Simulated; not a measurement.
# Li2MnO2, LC-ωPBE: a self-consistent calculation at fixed positions

Program: an electronic-structure code (development build), plane waves with its own PAW datasets. The cell is a known structure type with other elements put in, at an estimated volume. It was generated, and needn't be a real material.

## Input

Lengths are in Å, energies in eV and positions fractional. Keys for the starting density, mixing and convergence are left out.

```yaml
crystal:
  lattice:
    - [0.0, 2.86109976, 0.0]
    - [3.65560319, 0.0, 0.0]
    - [1.8278021, 1.43054938, -4.69014161]
  atoms:
    - { symbol: Li, position: [0.2869, 0.7869, 0.4262] }
    - { symbol: Li, position: [0.7131, 0.2131, 0.5738] }
    - { symbol: Mn, position: [0.0, 0.5, 0.0], spin: 4.5 }
    - { symbol: O, position: [0.3577, 0.3577, 0.2846] }
    - { symbol: O, position: [0.6423, 0.6423, 0.7154] }
kpoints:
  mp_grid: { grid: [4, 3, 2], shift: [0, 0, 0] }
magnetization:
  spin_polarized: true
scf:
  occupations: { method: methfessel_paxton, width: 0.0196 }
hamiltonian:
  pseudopotentials: { kind: paw }
  xc: lc_wpbe
basis:
  ecutwfc: 420
```

## Result

The hybrid ran on the mesh above. Its free energy and density were then corrected to a 7×5×4 mesh, by adding the change that a PBE run showed between the two meshes.

- Free energy: -5449.7325 eV per cell, -1089.9465 eV per atom (its zero depends on the PAW datasets)
- Valence electrons: 33
- k-points at the start of the run: 14
- Spin: collinear
- Total spin moment of the cell: about 3.0 μB

Electrons near each atom are the smooth valence density's integral over a sphere (radii in Å: Li 1.40, Mn 1.40, O 0.95). The spheres may overlap, only waves up to 11 Å⁻¹ are summed, and the values aren't ionic charges. The spin moments are the program's own, from other spheres that don't overlap.

| Atom | Electrons | Spin moment, μB |
|---|---|---|
| Li 1 | 3.86 | 0.00 |
| Li 2 | 3.86 | 0.00 |
| Mn 3 | 14.95 | 2.56 |
| O 4 | 5.79 | 0.03 |
| O 5 | 5.79 | 0.03 |

Long-wave Fourier components of the smooth valence density, as its integral over the cell times exp(-iG·r), in electrons:

| h k l | d, Å | Re | Im |
|---|---|---|---|
| 0 0 1 | 4.690 | 6.05 | 0.00 |
| 0 1 0 | 3.406 | -16.1 | 0.00 |
| 0 1 1 | 3.406 | -16.2 | 0.00 |
| 1 0 0 | 2.737 | 3.65 | 0.00 |
| 1 0 1 | 2.737 | 3.65 | 0.00 |
| 0 1 2 | 2.376 | -4.08 | 0.00 |
| 0 1 -1 | 2.376 | -4.08 | 0.00 |
| 0 0 2 | 2.345 | 4.12 | 0.00 |
| 1 1 1 | 2.253 | -4.53 | 0.00 |
| 1 -1 0 | 2.253 | -4.53 | 0.00 |
| 1 0 2 | 2.111 | 16.0 | 0.00 |
| 1 0 -1 | 2.111 | 16.0 | 0.00 |
| 1 1 0 | 2.031 | -6.27 | 0.00 |
| 1 1 2 | 2.031 | -6.27 | 0.00 |

This state isn't known to be the ground state.
